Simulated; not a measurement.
# NH2, HSE06: a self-consistent calculation at fixed positions

Program: an electronic-structure code (development build), plane waves with its own PAW datasets. The system is an isolated atom, molecule or cluster in a periodic box.

## Input

Lengths are in Å, energies in eV and positions fractional. Keys for the starting density, mixing and convergence are left out.

```yaml
crystal:
  lattice:
    - [9.711106, 0.0, 0.0]
    - [0.0, 11.033419, 0.0]
    - [0.0, 0.0, 9.27919]
  atoms:
    - { symbol: "N", position: [0.537647492, 0.487295518, 0.487235501], spin: 1.0 }
    - { symbol: H, position: [0.462352508, 0.428556836, 0.512764499] }
    - { symbol: H, position: [0.493427914, 0.571443164, 0.492037903] }
kpoints:
  mp_grid: { grid: [1, 1, 1], shift: [0, 0, 0] }
magnetization:
  spin_polarized: true
scf:
  occupations: { method: fermi_dirac }
hamiltonian:
  pseudopotentials: { kind: paw }
  xc: hse06
basis:
  ecutwfc: 420
```

## Result

- Free energy: -414.1487 eV per cell, -138.0496 eV per atom (its zero depends on the PAW datasets)
- Valence electrons: 7
- k-points at the start of the run: 1
- Spin: collinear
- Total spin moment of the cell: about 1.0 μB

Electrons near each atom are the smooth valence density's integral over a sphere (radii in Å: N 1.02, H 0.66). The spheres may overlap, only waves up to 11 Å⁻¹ are summed, and the values aren't ionic charges. The spin moments are the program's own, from other spheres that don't overlap.

| Atom | Electrons | Spin moment, μB |
|---|---|---|
| N 1 | 4.99 | 0.23 |
| H 2 | 0.99 | -0.01 |
| H 3 | 0.96 | -0.01 |

Long-wave Fourier components of the smooth valence density, as its integral over the cell times exp(-iG·r), in electrons:

| h k l | d, Å | Re | Im |
|---|---|---|---|
| 0 1 0 | 11.033 | -6.60 | -0.43 |
| 1 0 0 | 9.711 | -6.49 | 1.06 |
| 0 0 1 | 9.279 | -6.65 | -0.41 |
| 1 1 0 | 7.290 | 6.18 | -0.65 |
| 1 -1 0 | 7.290 | 6.07 | -1.41 |
| 0 1 1 | 7.102 | 6.28 | 0.80 |
| 0 1 -1 | 7.102 | 6.27 | 0.01 |
| 1 0 1 | 6.709 | 6.30 | -0.62 |
| 1 0 -1 | 6.709 | 6.04 | -1.37 |
| 1 1 1 | 5.732 | -6.00 | 0.23 |
| 1 1 -1 | 5.732 | -5.76 | 0.98 |
| 1 -1 1 | 5.732 | -5.89 | 0.99 |
| 1 -1 -1 | 5.732 | -5.66 | 1.68 |
| 0 2 0 | 5.517 | 5.56 | 0.76 |

This state isn't known to be the ground state.
